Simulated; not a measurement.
# RuEr, PBE: a self-consistent calculation at fixed positions

Program: an electronic-structure code (development build), plane waves with its own PAW datasets. The cell is a known structure type with other elements put in, then strained and with its atoms displaced. It was generated, and needn't be a real material.

## Input

Lengths are in Å, energies in eV and positions fractional. Keys for the starting density, mixing and convergence are left out.

```yaml
crystal:
  lattice:
    - [3.895775, 0.04113, -0.08063]
    - [0.04113, 3.518856, -0.051695]
    - [-0.08063, -0.051695, 3.50489]
  atoms:
    - { symbol: Ru, position: [0.952681, 0.019571, 0.003277] }
    - { symbol: Er, position: [0.558088, 0.451798, 0.538074] }
kpoints:
  mp_grid: { grid: [5, 5, 5], shift: [0.5, 0.5, 0.5] }
magnetization:
  spin_polarized: false
scf:
  occupations: { method: fermi_dirac }
  lower_state_search: "off"
hamiltonian:
  pseudopotentials: { kind: paw }
  xc: pbe
basis:
  ecutwfc: 420
```

## Result

- Free energy: -17964.1394 eV per cell, -8982.0697 eV per atom (its zero depends on the PAW datasets)
- Energy extrapolated to zero smearing: -17963.8569 eV per cell
- Valence electrons: 38
- k-points at the start of the run: 63
- Spin: not polarised

Electrons near each atom are the smooth valence density's integral over a sphere (radii in Å: Ru 1.40, Er 1.40). The spheres may overlap, only waves up to 11 Å⁻¹ are summed, and the values aren't ionic charges.

| Atom | Electrons |
|---|---|
| Ru 1 | 14.88 |
| Er 2 | 20.04 |

Long-wave Fourier components of the smooth valence density, as its integral over the cell times exp(-iG·r), in electrons:

| h k l | d, Å | Re | Im |
|---|---|---|---|
| 1 0 0 | 3.892 | -4.40 | 9.50 |
| 0 1 0 | 3.517 | -4.29 | -6.14 |
| 0 0 1 | 3.501 | -4.48 | 3.56 |
| 1 0 -1 | 2.661 | 21.4 | 1.02 |
| 1 1 0 | 2.638 | 21.6 | 0.67 |
| 1 -1 0 | 2.582 | 17.7 | -4.67 |
| 1 0 1 | 2.549 | 18.4 | -5.07 |
| 0 1 -1 | 2.518 | 18.9 | 5.75 |
| 0 1 1 | 2.446 | 20.1 | -0.32 |
| 1 1 -1 | 2.160 | -4.56 | -0.71 |
| 1 -1 -1 | 2.086 | -4.20 | 7.09 |
| 1 -1 1 | 2.071 | -0.99 | 10.8 |
| 1 1 1 | 2.057 | -4.14 | 4.05 |
| 2 0 0 | 1.946 | 11.9 | -3.51 |

This state isn't known to be the ground state.
